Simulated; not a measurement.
# Ti2O4, a composed functional: a self-consistent calculation at fixed positions

Program: an electronic-structure code (development build), plane waves with its own PAW datasets. The cell is strained, with displaced atoms. It was generated, and needn't be a real material.

## Input

Lengths are in Å, energies in eV and positions fractional. Keys for the starting density, mixing and convergence are left out.

```yaml
crystal:
  lattice:
    - [-1.96729061, 2.01722237, 5.10246585]
    - [2.01265128, -1.99075227, 5.1099744]
    - [1.93704207, 1.96050374, -5.09194461]
  atoms:
    - { symbol: Ti, position: [0.02223012, 0.00323024, 0.01534496], spin: 1.0 }
    - { symbol: Ti, position: [0.74447467, 0.22791365, 0.44867151], spin: 1.0 }
    - { symbol: O, position: [0.13068962, 0.17952576, 0.96937902] }
    - { symbol: O, position: [0.9451718, 0.395465, 0.48891053] }
    - { symbol: O, position: [0.60685497, 0.06294208, 0.51760188] }
    - { symbol: O, position: [0.84454199, 0.8103907, 0.00486629] }
kpoints:
  mp_grid: { grid: [3, 3, 4], shift: [0, 0, 0] }
magnetization:
  spin_polarized: true
scf:
  occupations: { method: fermi_dirac }
hamiltonian:
  pseudopotentials: { kind: paw }
  xc: { exchange: pbesol, correlation: pbesol, exx: { coeff: 0.182 } }
basis:
  ecutwfc: 420
```

## Result

The hybrid ran on the mesh above. Its free energy and density were then corrected to a 5×5×6 mesh, by adding the change that a PBEsol run showed between the two meshes.

- Free energy: -7211.1200 eV per cell, -1201.8533 eV per atom (its zero depends on the PAW datasets)
- Valence electrons: 48
- k-points at the start of the run: 19
- Spin: collinear, with every site's spin moment under 0.01 μB

Electrons near each atom are the smooth valence density's integral over a sphere (radii in Å: Ti 1.40, O 0.95). The spheres may overlap, only waves up to 11 Å⁻¹ are summed, and the values aren't ionic charges.

| Atom | Electrons |
|---|---|
| Ti 1 | 12.08 |
| Ti 2 | 11.99 |
| O 3 | 5.80 |
| O 4 | 5.85 |
| O 5 | 5.73 |
| O 6 | 5.78 |

Long-wave Fourier components of the smooth valence density, as its integral over the cell times exp(-iG·r), in electrons:

| h k l | d, Å | Re | Im |
|---|---|---|---|
| 1 1 -1 | 5.106 | 0.35 | 0.52 |
| 1 0 0 | 3.713 | 14.8 | 12.4 |
| 0 1 -1 | 3.700 | 11.9 | 12.8 |
| 0 1 0 | 3.695 | 14.0 | -13.1 |
| 1 0 -1 | 3.672 | 10.6 | -12.1 |
| 1 -1 0 | 2.824 | 0.08 | 2.80 |
| 0 0 1 | 2.781 | 0.27 | -1.97 |
| 2 1 -1 | 2.593 | -1.33 | -0.33 |
| 1 2 -1 | 2.590 | -0.69 | -2.80 |
| 1 2 -2 | 2.579 | -4.67 | 2.21 |
| 2 1 -2 | 2.567 | -0.48 | -3.06 |
| 2 2 -2 | 2.553 | 6.51 | -2.68 |
| 0 2 -1 | 2.474 | 2.00 | -1.09 |
| 2 0 -1 | 2.469 | 4.70 | -1.42 |

This state isn't known to be the ground state.
